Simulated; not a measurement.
# I2Sm2Mn2Se5, r2SCAN: a self-consistent calculation at fixed positions

Program: an electronic-structure code (development build), plane waves with its own PAW datasets. The cell is a crystal's, with a point defect. It was generated, and needn't be a real material.

## Input

Lengths are in Å, energies in eV and positions fractional. Keys for the starting density, mixing and convergence are left out.

```yaml
crystal:
  lattice:
    - [4.224212, 0.00106, 0.04155]
    - [2.110151, -7.550637, -0.219645]
    - [-0.109419, -0.343401, -11.132905]
  atoms:
    - { symbol: I, position: [0.740491, 0.510344, 0.742434] }
    - { symbol: I, position: [0.251313, 0.461516, 0.251435] }
    - { symbol: Sm, position: [0.985642, 0.98047, 0.00764] }
    - { symbol: Sm, position: [0.030301, 0.993478, 0.506217] }
    - { symbol: Mn, position: [0.447636, 0.086464, 0.753539] }
    - { symbol: Mn, position: [0.538659, 0.922948, 0.251109] }
    - { symbol: Se, position: [0.424989, 0.248442, 0.950543] }
    - { symbol: Se, position: [0.6247, 0.762806, 0.435007] }
    - { symbol: Se, position: [0.619212, 0.755209, 0.049157] }
    - { symbol: Se, position: [0.399917, 0.24536, 0.560461] }
    - { symbol: Se, position: [0.922153, 0.113567, 0.255551] }
kpoints:
  mp_grid: { grid: [5, 3, 2], shift: [0.0, 0.0, 0.0] }
magnetization:
  spin_polarized: false
scf:
  occupations: { method: gaussian, width: 0.0123 }
  lower_state_search: standard
hamiltonian:
  pseudopotentials: { kind: paw }
  xc: r2scan
basis:
  ecutwfc: 500
```

## Result

- Free energy: -66762.5572 eV per cell, -6069.3234 eV per atom (its zero depends on the PAW datasets)
- Energy extrapolated to zero smearing: -66762.5568 eV per cell
- Valence electrons: 176
- k-points at the start of the run: 16
- Spin: not polarised

Electrons near each atom are the smooth valence density's integral over a sphere (radii in Å: I 1.40, Sm 1.40, Mn 1.40, Se 1.40). The spheres may overlap, only waves up to 11 Å⁻¹ are summed, and the values aren't ionic charges.

| Atom | Electrons |
|---|---|
| I 1 | 14.97 |
| I 2 | 15.00 |
| Sm 3 | 13.72 |
| Sm 4 | 13.65 |
| Mn 5 | 13.99 |
| Mn 6 | 14.29 |
| Se 7 | 14.91 |
| Se 8 | 15.07 |
| Se 9 | 15.04 |
| Se 10 | 14.98 |
| Se 11 | 15.02 |

Long-wave Fourier components of the smooth valence density, as its integral over the cell times exp(-iG·r), in electrons:

| h k l | d, Å | Re | Im |
|---|---|---|---|
| 0 0 1 | 11.115 | -0.32 | -16.1 |
| 0 1 0 | 7.540 | 35.1 | -11.0 |
| 0 1 1 | 6.430 | 19.1 | -11.0 |
| 0 1 -1 | 6.066 | -19.6 | 13.6 |
| 0 0 2 | 5.557 | -0.64 | -0.97 |
| 0 1 2 | 4.614 | 17.1 | 13.7 |
| 0 1 -2 | 4.346 | 20.8 | 12.1 |
| 1 1 0 | 4.067 | -24.9 | 1.28 |
| 1 0 0 | 4.067 | -31.2 | 8.40 |
| 1 0 -1 | 3.864 | -0.95 | 16.0 |
| 1 1 -1 | 3.822 | -1.85 | 12.5 |
| 1 1 1 | 3.817 | 4.29 | -2.86 |
| 1 0 1 | 3.776 | -3.27 | -8.56 |
| 0 2 0 | 3.770 | 7.78 | -3.91 |

This state isn't known to be the ground state.
